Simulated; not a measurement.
# NdBi2O4ClI, r2SCAN: a self-consistent calculation at fixed positions

Program: an electronic-structure code (development build), plane waves with its own PAW datasets. The cell is a crystal's, with a point defect. It was generated, and needn't be a real material.

## Input

Lengths are in Å, energies in eV and positions fractional. Keys for the starting density, mixing and convergence are left out.

```yaml
crystal:
  lattice:
    - [4.302519, -0.000499, 0.016573]
    - [-0.000499, 4.112609, 0.068202]
    - [0.038117, 0.156861, 9.671507]
  atoms:
    - { symbol: Nd, position: [0.024583, 0.000421, 0.980151], spin: 3.0 }
    - { symbol: Bi, position: [0.508609, 0.522943, 0.703454] }
    - { symbol: Bi, position: [0.518227, 0.560726, 0.295373] }
    - { symbol: O, position: [0.399103, 0.998499, 0.845156] }
    - { symbol: O, position: [0.97738, 0.498841, 0.849987] }
    - { symbol: O, position: [0.517718, 0.043024, 0.154055] }
    - { symbol: O, position: [0.005512, 0.50654, 0.181248] }
    - { symbol: Cl, position: [0.96897, 0.995716, 0.500699] }
    - { symbol: I, position: [0.390845, 0.00542, 0.427862] }
kpoints:
  mp_grid: { grid: [4, 5, 2], shift: [0.5, 0.0, 0.5] }
magnetization:
  spin_polarized: true
scf:
  occupations: { method: fermi_dirac }
hamiltonian:
  pseudopotentials: { kind: paw }
  xc: r2scan
total_charge: 2
basis:
  ecutwfc: 500
```

## Result

- Free energy: -43064.1577 eV per cell, -4784.9064 eV per atom (its zero depends on the PAW datasets)
- Energy extrapolated to zero smearing: -43064.0968 eV per cell
- Valence electrons: 90
- k-points at the start of the run: 20
- Spin: collinear
- Total spin moment of the cell: about 2.2 μB

Electrons near each atom are the smooth valence density's integral over a sphere (radii in Å: Nd 1.40, Bi 1.40, O 0.95, Cl 1.28, I 1.40). The spheres may overlap, only waves up to 11 Å⁻¹ are summed, and the values aren't ionic charges. The spin moments are the program's own, from other spheres that don't overlap.

| Atom | Electrons | Spin moment, μB |
|---|---|---|
| Nd 1 | 11.31 | 2.63 |
| Bi 2 | 12.34 | 0.01 |
| Bi 3 | 12.93 | -0.01 |
| O 4 | 5.57 | -0.07 |
| O 5 | 5.51 | -0.05 |
| O 6 | 5.45 | -0.26 |
| O 7 | 5.42 | -0.26 |
| Cl 8 | 6.70 | 0.00 |
| I 9 | 15.93 | -0.01 |

Long-wave Fourier components of the smooth valence density, as its integral over the cell times exp(-iG·r), in electrons:

| h k l | d, Å | Re | Im |
|---|---|---|---|
| 0 0 1 | 9.667 | -3.32 | -5.99 |
| 0 0 2 | 4.834 | -4.92 | 13.9 |
| 1 0 0 | 4.302 | -15.8 | -8.73 |
| 0 1 0 | 4.111 | 6.39 | 3.73 |
| 1 0 1 | 3.942 | 17.6 | 8.70 |
| 1 0 -1 | 3.919 | 18.2 | -2.23 |
| 0 1 1 | 3.829 | -0.03 | -5.89 |
| 0 1 -1 | 3.739 | -2.01 | 2.09 |
| 1 0 2 | 3.226 | 25.3 | -7.85 |
| 0 0 3 | 3.223 | -4.77 | -4.90 |
| 1 0 -2 | 3.201 | 9.99 | -1.82 |
| 0 1 2 | 3.183 | 29.5 | 6.15 |
| 0 1 -2 | 3.082 | 32.0 | -12.5 |
| 1 -1 0 | 2.973 | 0.45 | -8.25 |

This state isn't known to be the ground state. An open f shell has many self-consistent states, and a run often ends in a higher one.
